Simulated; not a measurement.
# Ge2V, r2SCANh: a self-consistent calculation at fixed positions

Program: an electronic-structure code (development build), plane waves with its own PAW datasets. The cell is a known structure type with other elements put in, at an estimated volume. It was generated, and needn't be a real material.

## Input

Lengths are in Å, energies in eV and positions fractional. Keys for the starting density, mixing and convergence are left out.

```yaml
crystal:
  lattice:
    - [0.0, 3.30257405, 0.0]
    - [3.30257405, 0.0, 0.0]
    - [1.65128753, 1.65128753, -4.07450114]
  atoms:
    - { symbol: Ge, position: [0.3333, 0.3333, 0.3334] }
    - { symbol: Ge, position: [0.6667, 0.6667, 0.6666] }
    - { symbol: V, position: [0.0, 0.0, 0.0], spin: 2.0 }
kpoints:
  mp_grid: { grid: [6, 6, 5], shift: [0, 0, 0] }
magnetization:
  spin_polarized: true
scf:
  occupations: { method: cold, width: 0.1049 }
hamiltonian:
  pseudopotentials: { kind: paw }
  xc: r2scanh
basis:
  ecutwfc: 500
```

## Result

- Free energy: -11521.3157 eV per cell, -3840.4386 eV per atom (its zero depends on the PAW datasets)
- Energy extrapolated to zero smearing: -11521.3171 eV per cell
- Valence electrons: 41
- k-points at the start of the run: 55
- Spin: collinear
- Total spin moment of the cell: about 0.9 μB

Electrons near each atom are the smooth valence density's integral over a sphere (radii in Å: Ge 1.40, V 1.40). The spheres may overlap, only waves up to 11 Å⁻¹ are summed, and the values aren't ionic charges. The spin moments are the program's own, from other spheres that don't overlap.

| Atom | Electrons | Spin moment, μB |
|---|---|---|
| Ge 1 | 13.19 | -0.08 |
| Ge 2 | 13.19 | -0.08 |
| V 3 | 12.22 | 1.07 |

Long-wave Fourier components of the smooth valence density, as its integral over the cell times exp(-iG·r), in electrons:

| h k l | d, Å | Re | Im |
|---|---|---|---|
| 0 0 1 | 4.074 | -1.17 | 0.00 |
| 0 1 0 | 3.061 | -1.31 | 0.00 |
| 0 1 1 | 3.061 | -1.31 | 0.00 |
| 1 0 0 | 3.061 | -1.31 | 0.00 |
| 1 0 1 | 3.061 | -1.31 | 0.00 |
| 1 1 1 | 2.335 | 23.1 | 0.00 |
| 1 -1 0 | 2.335 | 23.1 | 0.00 |
| 0 1 2 | 2.098 | 21.1 | 0.00 |
| 0 1 -1 | 2.098 | 21.1 | 0.00 |
| 1 0 2 | 2.098 | 21.1 | 0.00 |
| 1 0 -1 | 2.098 | 21.1 | 0.00 |
| 0 0 2 | 2.037 | -1.69 | 0.00 |
| 1 1 0 | 2.026 | -1.66 | 0.00 |
| 1 1 2 | 2.026 | -1.66 | 0.00 |

This state isn't known to be the ground state.
